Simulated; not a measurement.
# Zr2Au, a composed functional: a self-consistent calculation at fixed positions

Program: an electronic-structure code (development build), plane waves with its own PAW datasets. The cell is strained, with displaced atoms. It was generated, and needn't be a real material.

## Input

Lengths are in Å, energies in eV and positions fractional. Keys for the starting density, mixing and convergence are left out.

```yaml
crystal:
  lattice:
    - [-0.0014, 3.219503, -0.005407]
    - [3.203895, -0.0014, -0.00884]
    - [1.616783, 1.618554, -5.649856]
  atoms:
    - { symbol: Zr, position: [0.321512, 0.320208, 0.332583] }
    - { symbol: Zr, position: [0.597604, 0.679673, 0.66016] }
    - { symbol: Au, position: [0.014498, 0.002206, 0.971335] }
kpoints:
  mp_grid: { grid: [6, 6, 3], shift: [0.0, 0.5, 0.5] }
magnetization:
  spin_polarized: false
scf:
  occupations: { method: fermi_dirac }
  lower_state_search: "off"
hamiltonian:
  pseudopotentials: { kind: paw }
  xc: { exchange: rpw86, correlation: lyp }
basis:
  ecutwfc: 420
```

## Result

- Free energy: -21657.7098 eV per cell, -7219.2366 eV per atom (its zero depends on the PAW datasets)
- Energy extrapolated to zero smearing: -21657.6778 eV per cell
- Valence electrons: 43
- k-points at the start of the run: 54
- Spin: not polarised

Electrons near each atom are the smooth valence density's integral over a sphere (radii in Å: Zr 1.40, Au 1.40). The spheres may overlap, only waves up to 11 Å⁻¹ are summed, and the values aren't ionic charges.

| Atom | Electrons |
|---|---|
| Zr 1 | 10.22 |
| Zr 2 | 10.31 |
| Au 3 | 18.05 |

Long-wave Fourier components of the smooth valence density, as its integral over the cell times exp(-iG·r), in electrons:

| h k l | d, Å | Re | Im |
|---|---|---|---|
| 0 0 1 | 5.643 | 6.17 | 2.72 |
| 1 0 1 | 3.099 | 8.26 | -0.03 |
| 1 0 0 | 3.093 | 4.32 | -3.11 |
| 0 1 1 | 3.087 | 5.07 | 1.83 |
| 0 1 0 | 3.078 | 6.78 | -0.15 |
| 0 0 2 | 2.821 | 5.30 | 3.70 |
| 1 0 2 | 2.450 | 17.5 | 5.10 |
| 0 1 2 | 2.446 | 17.8 | 3.62 |
| 1 0 -1 | 2.442 | 17.7 | -0.50 |
| 0 1 -1 | 2.433 | 18.1 | -2.00 |
| 1 -1 0 | 2.272 | 16.0 | 1.28 |
| 1 1 1 | 2.270 | 16.1 | 2.81 |
| 1 1 2 | 2.111 | 3.38 | 0.68 |
| 1 -1 -1 | 2.109 | 5.56 | -2.38 |

This state isn't known to be the ground state.
